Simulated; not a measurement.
# K2GeCd6, PBE: a self-consistent calculation at fixed positions

Program: an electronic-structure code (development build), plane waves with its own PAW datasets. The cell is a known structure type with other elements put in, at an estimated volume. It was generated, and needn't be a real material.

## Input

Lengths are in Å, energies in eV and positions fractional. Keys for the starting density, mixing and convergence are left out.

```yaml
crystal:
  lattice:
    - [3.230499, 5.595386, 0.0]
    - [-3.230499, 5.595386, 0.0]
    - [0.0, 0.0, 5.345844]
  atoms:
    - { symbol: K, position: [0.3333, 0.3334, 0.7] }
    - { symbol: K, position: [0.6667, 0.6666, 0.3] }
    - { symbol: Ge, position: [0.0, 0.0, 0.0] }
    - { symbol: Cd, position: [0.148, 0.704, 0.22] }
    - { symbol: Cd, position: [0.148, 0.148, 0.22] }
    - { symbol: Cd, position: [0.704, 0.148, 0.22] }
    - { symbol: Cd, position: [0.852, 0.296, 0.78] }
    - { symbol: Cd, position: [0.296, 0.852, 0.78] }
    - { symbol: Cd, position: [0.852, 0.852, 0.78] }
kpoints:
  mp_grid: { grid: [3, 3, 4], shift: [0.0, 0.0, 0.0] }
magnetization:
  spin_polarized: false
scf:
  occupations: { method: fermi_dirac }
  lower_state_search: "off"
hamiltonian:
  pseudopotentials: { kind: paw }
  xc: pbe
basis:
  ecutwfc: 420
```

## Result

- Free energy: -56879.1418 eV per cell, -6319.9046 eV per atom (its zero depends on the PAW datasets)
- Energy extrapolated to zero smearing: -56879.0647 eV per cell
- Valence electrons: 152
- k-points at the start of the run: 14
- Spin: not polarised

Electrons near each atom are the smooth valence density's integral over a sphere (radii in Å: K 1.40, Ge 1.40, Cd 1.40). The spheres may overlap, only waves up to 11 Å⁻¹ are summed, and the values aren't ionic charges.

| Atom | Electrons |
|---|---|
| K 1 | 7.97 |
| K 2 | 7.97 |
| Ge 3 | 16.91 |
| Cd 4 | 19.26 |
| Cd 5 | 19.26 |
| Cd 6 | 19.26 |
| Cd 7 | 19.26 |
| Cd 8 | 19.26 |
| Cd 9 | 19.26 |

Long-wave Fourier components of the smooth valence density, as its integral over the cell times exp(-iG·r), in electrons:

| h k l | d, Å | Re | Im |
|---|---|---|---|
| 0 1 0 | 5.595 | 37.0 | 0.00 |
| 1 0 0 | 5.595 | 37.0 | 0.00 |
| 1 1 0 | 5.595 | 37.0 | 0.00 |
| 0 0 1 | 5.346 | 27.2 | 0.00 |
| 0 1 1 | 3.865 | 8.58 | 0.00 |
| 0 1 -1 | 3.865 | 27.8 | 0.00 |
| 1 0 1 | 3.865 | 8.58 | 0.00 |
| 1 0 -1 | 3.865 | 27.8 | 0.00 |
| 1 1 1 | 3.865 | 27.8 | 0.00 |
| 1 1 -1 | 3.865 | 8.58 | 0.00 |
| 1 2 0 | 3.231 | -3.73 | 0.00 |
| 1 -1 0 | 3.231 | -3.73 | 0.00 |
| 2 1 0 | 3.231 | -3.73 | 0.00 |
| 0 2 0 | 2.798 | -31.2 | 0.00 |

This state isn't known to be the ground state.
